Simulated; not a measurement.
# Li2ZnNa6, a composed functional: a self-consistent calculation at fixed positions

Program: an electronic-structure code (development build), plane waves with its own PAW datasets. The cell is a known structure type with other elements put in, then strained and with its atoms displaced. It was generated, and needn't be a real material.

## Input

Lengths are in Å, energies in eV and positions fractional. Keys for the starting density, mixing and convergence are left out.

```yaml
crystal:
  lattice:
    - [0.108687, 5.110368, -0.063545]
    - [4.753313, -2.455131, 0.212284]
    - [0.917437, 0.133057, -9.175497]
  atoms:
    - { symbol: Li, position: [0.117299, 0.299236, 0.73695] }
    - { symbol: Li, position: [0.887971, 0.722793, 0.253492] }
    - { symbol: Zn, position: [0.03015, 0.013284, 0.007412] }
    - { symbol: Na, position: [0.459204, 0.931174, 0.727872] }
    - { symbol: Na, position: [0.525232, 0.057017, 0.275029] }
    - { symbol: Na, position: [0.280091, 0.560403, 0.078501] }
    - { symbol: Na, position: [0.694434, 0.418039, 0.928639] }
    - { symbol: Na, position: [0.172887, 0.344518, 0.411816] }
    - { symbol: Na, position: [0.858492, 0.651585, 0.599351] }
kpoints:
  mp_grid: { grid: [4, 4, 2], shift: [0.5, 0.5, 0.5] }
magnetization:
  spin_polarized: false
scf:
  occupations: { method: fermi_dirac }
  lower_state_search: "off"
hamiltonian:
  pseudopotentials: { kind: paw }
  xc:
    exchange: { pbe: { weight: 1.0, kappa: 0.983, mu: 0.2422 } }
    correlation: { pbe: { weight: 1.0, beta: 0.0862 } }
basis:
  ecutwfc: 420
```

## Result

- Free energy: -12670.1086 eV per cell, -1407.7898 eV per atom (its zero depends on the PAW datasets)
- Energy extrapolated to zero smearing: -12670.0499 eV per cell
- Valence electrons: 72
- k-points at the start of the run: 16
- Spin: not polarised

Electrons near each atom are the smooth valence density's integral over a sphere (radii in Å: Li 1.40, Zn 1.40, Na 1.40). The spheres may overlap, only waves up to 11 Å⁻¹ are summed, and the values aren't ionic charges.

| Atom | Electrons |
|---|---|
| Li 1 | 2.54 |
| Li 2 | 2.57 |
| Zn 3 | 11.02 |
| Na 4 | 8.29 |
| Na 5 | 8.28 |
| Na 6 | 8.35 |
| Na 7 | 8.33 |
| Na 8 | 8.29 |
| Na 9 | 8.30 |

Long-wave Fourier components of the smooth valence density, as its integral over the cell times exp(-iG·r), in electrons:

| h k l | d, Å | Re | Im |
|---|---|---|---|
| 0 0 1 | 9.201 | 9.69 | -0.36 |
| 0 1 0 | 4.799 | 0.69 | -1.31 |
| 0 0 2 | 4.601 | 5.81 | -1.77 |
| 1 0 0 | 4.584 | 2.79 | -3.86 |
| 1 -1 0 | 4.435 | 0.10 | -1.79 |
| 0 1 1 | 4.366 | -2.42 | -2.12 |
| 1 0 1 | 4.192 | -6.15 | -0.83 |
| 0 1 -1 | 4.152 | 8.28 | -0.46 |
| 1 0 -1 | 4.019 | 8.82 | -1.00 |
| 1 -1 -1 | 4.003 | -2.78 | 0.21 |
| 1 -1 1 | 3.987 | 12.4 | -2.28 |
| 0 1 2 | 3.428 | 3.67 | -2.29 |
| 1 0 2 | 3.337 | 18.0 | -4.97 |
| 0 1 -2 | 3.224 | -28.8 | -3.25 |

This state isn't known to be the ground state.
